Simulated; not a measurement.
# Cl8Tl2PtHg2, a composed functional: a self-consistent calculation at fixed positions

Program: an electronic-structure code (development build), plane waves with its own PAW datasets. The cell is a slab in vacuum. It was generated, and needn't be a real material.

## Input

Lengths are in Å, energies in eV and positions fractional. Keys for the starting density, mixing and convergence are left out.

```yaml
crystal:
  lattice:
    - [6.386221, 0.0, 0.0]
    - [2.314106, -9.433006, 0.0]
    - [0.0, 0.0, 21.09145062]
  atoms:
    - { symbol: Cl, position: [0.207522, 0.762757, 0.54798958] }
    - { symbol: Cl, position: [0.404736, 0.41688, 0.59199485] }
    - { symbol: Tl, position: [0.482679, 0.841467, 0.41462842] }
    - { symbol: Tl, position: [0.743684, 0.21133, 0.46708621] }
    - { symbol: Pt, position: [0.320164, 0.097661, 0.56510524] }
    - { symbol: Cl, position: [0.378597, 0.526905, 0.40300689] }
    - { symbol: Cl, position: [0.829547, 0.565174, 0.47296706] }
    - { symbol: Hg, position: [0.496828, 0.731895, 0.59699311] }
    - { symbol: Hg, position: [0.090635, 0.480644, 0.52816488] }
    - { symbol: Cl, position: [0.938907, 0.882261, 0.40786569] }
    - { symbol: Cl, position: [0.993177, 0.224671, 0.59301126] }
    - { symbol: Cl, position: [0.278792, 0.169137, 0.46387848] }
    - { symbol: Cl, position: [0.619159, 0.952386, 0.54211014] }
kpoints:
  mp_grid: { grid: [3, 2, 1], shift: [0.0, 0.0, 0.0] }
magnetization:
  spin_polarized: false
scf:
  occupations: { method: fermi_dirac, width: 0.0123 }
  lower_state_search: "off"
hamiltonian:
  pseudopotentials: { kind: paw }
  xc: { exchange: { b88: 0.33, pbe: 0.67 }, correlation: lyp }
efield:
  axis: 3
  dipole_correction: true
basis:
  ecutwfc: 420
```

## Result

- Free energy: -71693.4833 eV per cell, -5514.8833 eV per atom (its zero depends on the PAW datasets)
- Energy extrapolated to zero smearing: -71693.4811 eV per cell
- Valence electrons: 140
- k-points at the start of the run: 4
- Spin: not polarised

Electrons near each atom are the smooth valence density's integral over a sphere (radii in Å: Cl 1.28, Tl 1.40, Pt 1.40, Hg 1.40). The spheres may overlap, only waves up to 11 Å⁻¹ are summed, and the values aren't ionic charges.

| Atom | Electrons |
|---|---|
| Cl 1 | 6.42 |
| Cl 2 | 6.19 |
| Tl 3 | 11.10 |
| Tl 4 | 11.10 |
| Pt 5 | 17.18 |
| Cl 6 | 6.07 |
| Cl 7 | 6.49 |
| Hg 8 | 18.70 |
| Hg 9 | 18.85 |
| Cl 10 | 6.09 |
| Cl 11 | 6.28 |
| Cl 12 | 6.23 |
| Cl 13 | 6.38 |

Long-wave Fourier components of the smooth valence density, as its integral over the cell times exp(-iG·r), in electrons:

| h k l | d, Å | Re | Im |
|---|---|---|---|
| 0 0 1 | 21.091 | -125 | 13.5 |
| 0 0 2 | 10.546 | 86.7 | -23.1 |
| 0 1 0 | 9.433 | -0.15 | 6.24 |
| 0 1 1 | 8.611 | 2.22 | -5.22 |
| 0 1 -1 | 8.611 | -0.94 | -0.81 |
| 0 1 2 | 7.031 | -4.39 | -1.61 |
| 0 1 -2 | 7.031 | 0.01 | -8.59 |
| 0 0 3 | 7.030 | -38.6 | 26.3 |
| 1 0 0 | 6.202 | -19.2 | -21.8 |
| 1 0 1 | 5.950 | 24.1 | 13.8 |
| 1 0 -1 | 5.950 | 4.60 | 24.6 |
| 1 1 0 | 5.863 | -19.4 | -17.1 |
| 1 1 1 | 5.649 | 30.0 | 7.42 |
| 1 1 -1 | 5.649 | 9.34 | 19.9 |

This state isn't known to be the ground state.
